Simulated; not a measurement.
# Mg2Na2As2, r2SCAN: a self-consistent calculation at fixed positions

Program: an electronic-structure code (development build), plane waves with its own PAW datasets. The cell is strained, with displaced atoms. It was generated, and needn't be a real material.

## Input

Lengths are in Å, energies in eV and positions fractional. Keys for the starting density, mixing and convergence are left out.

```yaml
crystal:
  lattice:
    - [4.328361, -0.071639, -0.037095]
    - [-0.071639, 4.392463, 0.000272]
    - [-0.059879, 0.000439, 7.266071]
  atoms:
    - { symbol: Mg, position: [0.983199, 0.951109, 0.008801] }
    - { symbol: Mg, position: [0.491835, 0.554435, 0.970455] }
    - { symbol: Na, position: [0.443532, 0.922185, 0.637406] }
    - { symbol: Na, position: [0.02752, 0.465915, 0.345896] }
    - { symbol: As, position: [0.516987, 0.990319, 0.245985] }
    - { symbol: As, position: [0.003756, 0.497647, 0.755465] }
kpoints:
  mp_grid: { grid: [4, 4, 3], shift: [0.0, 0.0, 0.5] }
magnetization:
  spin_polarized: false
scf:
  occupations: { method: gaussian, width: 0.2649 }
  lower_state_search: "off"
hamiltonian:
  pseudopotentials: { kind: paw }
  xc: r2scan
basis:
  ecutwfc: 500
```

## Result

- Free energy: -16562.9336 eV per cell, -2760.4889 eV per atom (its zero depends on the PAW datasets)
- Energy extrapolated to zero smearing: -16562.9336 eV per cell
- Valence electrons: 68
- k-points at the start of the run: 26
- Spin: not polarised

Electrons near each atom are the smooth valence density's integral over a sphere (radii in Å: Mg 1.40, Na 1.40, As 1.40). The spheres may overlap, only waves up to 11 Å⁻¹ are summed, and the values aren't ionic charges.

| Atom | Electrons |
|---|---|
| Mg 1 | 8.95 |
| Mg 2 | 8.98 |
| Na 3 | 8.29 |
| Na 4 | 8.25 |
| As 5 | 14.09 |
| As 6 | 14.15 |

Long-wave Fourier components of the smooth valence density, as the integral over the cell of the density times exp(-iG·r), in electrons:

| h k l | d, Å | Re | Im |
|---|---|---|---|
| 0 0 1 | 7.265 | 8.88 | 0.62 |
| 0 1 0 | 4.391 | -0.66 | 7.78 |
| 1 0 0 | 4.326 | 0.40 | -2.43 |
| 0 1 -1 | 3.758 | 3.29 | 17.9 |
| 0 1 1 | 3.757 | -3.37 | -10.7 |
| 1 0 -1 | 3.745 | -1.96 | -7.54 |
| 1 0 1 | 3.690 | 3.06 | 12.9 |
| 0 0 2 | 3.633 | -11.7 | 1.76 |
| 1 -1 0 | 3.134 | -19.9 | 6.92 |
| 1 1 0 | 3.032 | -18.1 | -3.88 |
| 1 -1 -1 | 2.890 | 18.1 | -1.40 |
| 1 -1 1 | 2.865 | 22.2 | 0.05 |
| 1 1 -1 | 2.810 | 14.3 | 1.21 |
| 1 0 -2 | 2.805 | -0.12 | -9.58 |

This state isn't known to be the ground state.
